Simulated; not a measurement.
# Pd2SnMn, r2SCAN with spin-orbit coupling: a self-consistent calculation at fixed positions

Program: an electronic-structure code (development build), plane waves with its own PAW datasets. The cell is strained, with displaced atoms. It was generated, and needn't be a real material.

## Input

Lengths are in Å, energies in eV and positions fractional. Keys for the starting density, mixing and convergence are left out.

```yaml
crystal:
  lattice:
    - [-0.019947, 3.160044, 3.284009]
    - [3.236619, -0.011539, 3.275602]
    - [3.175219, 3.090235, 0.049862]
  atoms:
    - { symbol: Pd, position: [0.504246, 0.504644, 0.479249] }
    - { symbol: Sn, position: [0.751377, 0.744921, 0.736535] }
    - { symbol: Mn, position: [0.250022, 0.241089, 0.246223] }
    - { symbol: Pd, position: [0.995219, 0.014947, 0.001198] }
kpoints:
  mp_grid: { grid: [5, 5, 5], shift: [0.5, 0.0, 0.5] }
magnetization:
  noncollinear: true
  spin_orbit: true
scf:
  occupations: { method: methfessel_paxton, width: 0.0807 }
hamiltonian:
  pseudopotentials: { kind: paw_fr }
  xc: r2scan
basis:
  ecutwfc: 500
```

## Result

- Free energy: -23887.0740 eV per cell, -5971.7685 eV per atom (its zero depends on the PAW datasets)
- Energy extrapolated to zero smearing: -23887.0744 eV per cell
- Valence electrons: 65
- k-points at the start of the run: 63
- Spin: spinor wavefunctions, with every site's spin moment under 0.01 μB

Electrons near each atom are the smooth valence density's integral over a sphere (radii in Å: Pd 1.40, Sn 1.40, Mn 1.40). The spheres may overlap, only waves up to 11 Å⁻¹ are summed, and the values aren't ionic charges.

| Atom | Electrons |
|---|---|
| Pd 1 | 17.39 |
| Sn 2 | 12.34 |
| Mn 3 | 14.23 |
| Pd 4 | 17.40 |

Long-wave Fourier components of the smooth valence density, as the integral over the cell of the density times exp(-iG·r), in electrons:

| h k l | d, Å | Re | Im |
|---|---|---|---|
| 1 0 0 | 3.733 | 0.08 | -1.32 |
| 0 1 0 | 3.719 | 0.29 | -2.95 |
| 1 1 1 | 3.700 | 0.10 | 0.15 |
| 0 0 1 | 3.624 | -0.41 | -3.98 |
| 1 1 0 | 3.254 | 5.19 | -2.32 |
| 0 1 1 | 3.215 | 5.13 | -1.89 |
| 1 0 1 | 3.130 | 5.01 | 0.64 |
| 1 2 1 | 2.302 | 32.4 | 0.95 |
| 2 1 1 | 2.277 | 32.2 | 1.33 |
| 1 0 -1 | 2.272 | 32.0 | -1.81 |
| 1 -1 0 | 2.272 | 32.1 | 0.39 |
| 0 1 -1 | 2.235 | 31.4 | -2.16 |
| 1 1 2 | 2.214 | 30.9 | 3.04 |
| 2 2 1 | 1.966 | 0.27 | -3.35 |

A later search on this cell and these settings reached a lower state, so the state above isn't the ground state.
